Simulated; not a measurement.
# Rb2Se2S2, r2SCAN: a self-consistent calculation at fixed positions

Program: an electronic-structure code (development build), plane waves with its own PAW datasets. The cell is a known structure type with other elements put in, at an estimated volume. It was generated, and needn't be a real material.

## Input

Lengths are in Å, energies in eV and positions fractional. Keys for the starting density, mixing and convergence are left out.

```yaml
crystal:
  lattice:
    - [3.403966, 4.162795, 0.0]
    - [3.403966, -4.162795, 0.0]
    - [0.0, 0.0, -6.763837]
  atoms:
    - { symbol: Rb, position: [0.3753, 0.6247, 0.75] }
    - { symbol: Rb, position: [0.6247, 0.3753, 0.25] }
    - { symbol: Se, position: [0.0, 0.0, 0.0] }
    - { symbol: Se, position: [0.0, 0.0, 0.5] }
    - { symbol: S, position: [0.8, 0.2, 0.75] }
    - { symbol: S, position: [0.2, 0.8, 0.25] }
kpoints:
  mp_grid: { grid: [4, 4, 3], shift: [0.0, 0.0, 0.5] }
magnetization:
  spin_polarized: false
scf:
  occupations: { method: fermi_dirac, width: 0.0742 }
  lower_state_search: "off"
hamiltonian:
  pseudopotentials: { kind: paw }
  xc: r2scan
basis:
  ecutwfc: 500
```

## Result

- Free energy: -19327.1183 eV per cell, -3221.1864 eV per atom (its zero depends on the PAW datasets)
- Energy extrapolated to zero smearing: -19327.0516 eV per cell
- Valence electrons: 62
- k-points at the start of the run: 14
- Spin: not polarised

Electrons near each atom are the smooth valence density's integral over a sphere (radii in Å: Rb 1.40, Se 1.40, S 1.32). The spheres may overlap, only waves up to 11 Å⁻¹ are summed, and the values aren't ionic charges.

| Atom | Electrons |
|---|---|
| Rb 1 | 7.45 |
| Rb 2 | 7.45 |
| Se 3 | 14.94 |
| Se 4 | 14.94 |
| S 5 | 5.28 |
| S 6 | 5.28 |

Long-wave Fourier components of the smooth valence density, as its integral over the cell times exp(-iG·r), in electrons:

| h k l | d, Å | Re | Im |
|---|---|---|---|
| 0 1 0 | 5.270 | 21.3 | 0.00 |
| 1 0 0 | 5.270 | 21.3 | 0.00 |
| 1 -1 0 | 4.163 | 19.2 | 0.00 |
| 0 1 1 | 4.157 | -0.64 | 0.00 |
| 0 1 -1 | 4.157 | 0.64 | 0.00 |
| 1 0 1 | 4.157 | 0.64 | 0.00 |
| 1 0 -1 | 4.157 | -0.64 | 0.00 |
| 1 -1 1 | 3.545 | -13.7 | 0.00 |
| 1 -1 -1 | 3.545 | 13.7 | 0.00 |
| 1 1 0 | 3.404 | 39.0 | 0.00 |
| 0 0 2 | 3.382 | 7.40 | 0.00 |
| 0 1 2 | 2.846 | 25.1 | 0.00 |
| 0 1 -2 | 2.846 | 25.1 | 0.00 |
| 1 0 2 | 2.846 | 25.1 | 0.00 |

This state isn't known to be the ground state.
